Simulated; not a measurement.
# In4Ge8Pr8, PBE: a self-consistent calculation at fixed positions

Program: an electronic-structure code (development build), plane waves with its own PAW datasets. The cell is disordered. It was generated, and needn't be a real material.

## Input

Lengths are in Å, energies in eV and positions fractional. Keys for the starting density, mixing and convergence are left out.

```yaml
crystal:
  lattice:
    - [7.784607, -0.268515, 0.426753]
    - [1.374668, 8.906435, -0.571808]
    - [-1.15143, -1.303637, 7.145863]
  atoms:
    - { symbol: In, position: [0.17811, 0.004953, 0.165852] }
    - { symbol: In, position: [0.712328, 0.235328, 0.202108] }
    - { symbol: In, position: [0.946466, 0.06857, 0.419817] }
    - { symbol: In, position: [0.541383, 0.563559, 0.336169] }
    - { symbol: Ge, position: [0.342298, 0.755591, 0.988251] }
    - { symbol: Ge, position: [0.546274, 0.907378, 0.244838] }
    - { symbol: Ge, position: [0.234977, 0.648639, 0.221179] }
    - { symbol: Ge, position: [0.12005, 0.212832, 0.979466] }
    - { symbol: Ge, position: [0.36804, 0.956424, 0.513597] }
    - { symbol: Ge, position: [0.369597, 0.192682, 0.395272] }
    - { symbol: Ge, position: [0.59711, 0.361882, 0.528414] }
    - { symbol: Ge, position: [0.891552, 0.837241, 0.057298] }
    - { symbol: Pr, position: [0.634054, 0.682567, 0.750815] }
    - { symbol: Pr, position: [0.432803, 0.423201, 0.937846] }
    - { symbol: Pr, position: [0.888075, 0.670779, 0.346883] }
    - { symbol: Pr, position: [0.250467, 0.524652, 0.552099] }
    - { symbol: Pr, position: [0.002745, 0.50955, 0.900156] }
    - { symbol: Pr, position: [0.074109, 0.885356, 0.749877] }
    - { symbol: Pr, position: [0.780075, 0.192474, 0.785974] }
    - { symbol: Pr, position: [0.4544, 0.041971, 0.923065] }
kpoints:
  mp_grid: { grid: [3, 2, 3], shift: [0.5, 0.0, 0.0] }
magnetization:
  spin_polarized: false
scf:
  occupations: { method: methfessel_paxton, width: 0.104 }
  lower_state_search: "off"
hamiltonian:
  pseudopotentials: { kind: paw }
  xc: pbe
basis:
  ecutwfc: 420
```

## Result

- Free energy: -112220.3756 eV per cell, -5611.0188 eV per atom (its zero depends on the PAW datasets)
- Energy extrapolated to zero smearing: -112220.3782 eV per cell
- Valence electrons: 268
- k-points at the start of the run: 10
- Spin: not polarised

Electrons near each atom are the smooth valence density's integral over a sphere (radii in Å: In 1.40, Ge 1.40, Pr 1.40). The spheres may overlap, only waves up to 11 Å⁻¹ are summed, and the values aren't ionic charges.

| Atom | Electrons |
|---|---|
| In 1 | 11.89 |
| In 2 | 11.59 |
| In 3 | 11.58 |
| In 4 | 11.86 |
| Ge 5 | 13.31 |
| Ge 6 | 12.97 |
| Ge 7 | 13.19 |
| Ge 8 | 13.03 |
| Ge 9 | 12.96 |
| Ge 10 | 13.03 |
| Ge 11 | 13.24 |
| Ge 12 | 12.98 |
| Pr 13 | 10.55 |
| Pr 14 | 10.56 |
| Pr 15 | 10.52 |
| Pr 16 | 10.60 |
| Pr 17 | 10.57 |
| Pr 18 | 10.57 |
| Pr 19 | 10.55 |
| Pr 20 | 10.63 |

Long-wave Fourier components of the smooth valence density, as its integral over the cell times exp(-iG·r), in electrons:

| h k l | d, Å | Re | Im |
|---|---|---|---|
| 0 1 0 | 8.681 | 15.9 | 9.62 |
| 1 0 0 | 7.731 | -21.7 | -22.5 |
| 0 0 1 | 7.084 | 12.6 | -25.9 |
| 0 1 -1 | 6.324 | -0.35 | 23.0 |
| 1 1 0 | 6.060 | 23.4 | -1.11 |
| 1 -1 0 | 5.524 | -1.18 | -14.1 |
| 1 0 -1 | 5.415 | 26.5 | -17.8 |
| 1 1 -1 | 5.241 | -11.2 | -4.29 |
| 1 0 1 | 5.050 | 16.3 | -0.18 |
| 0 1 1 | 4.915 | 16.2 | 0.26 |
| 1 -1 1 | 4.609 | -8.66 | 18.1 |
| 0 2 0 | 4.341 | -0.28 | -13.3 |
| 0 2 -1 | 4.203 | -7.34 | 6.61 |
| 1 1 1 | 4.155 | -1.80 | -2.75 |

This state isn't known to be the ground state.
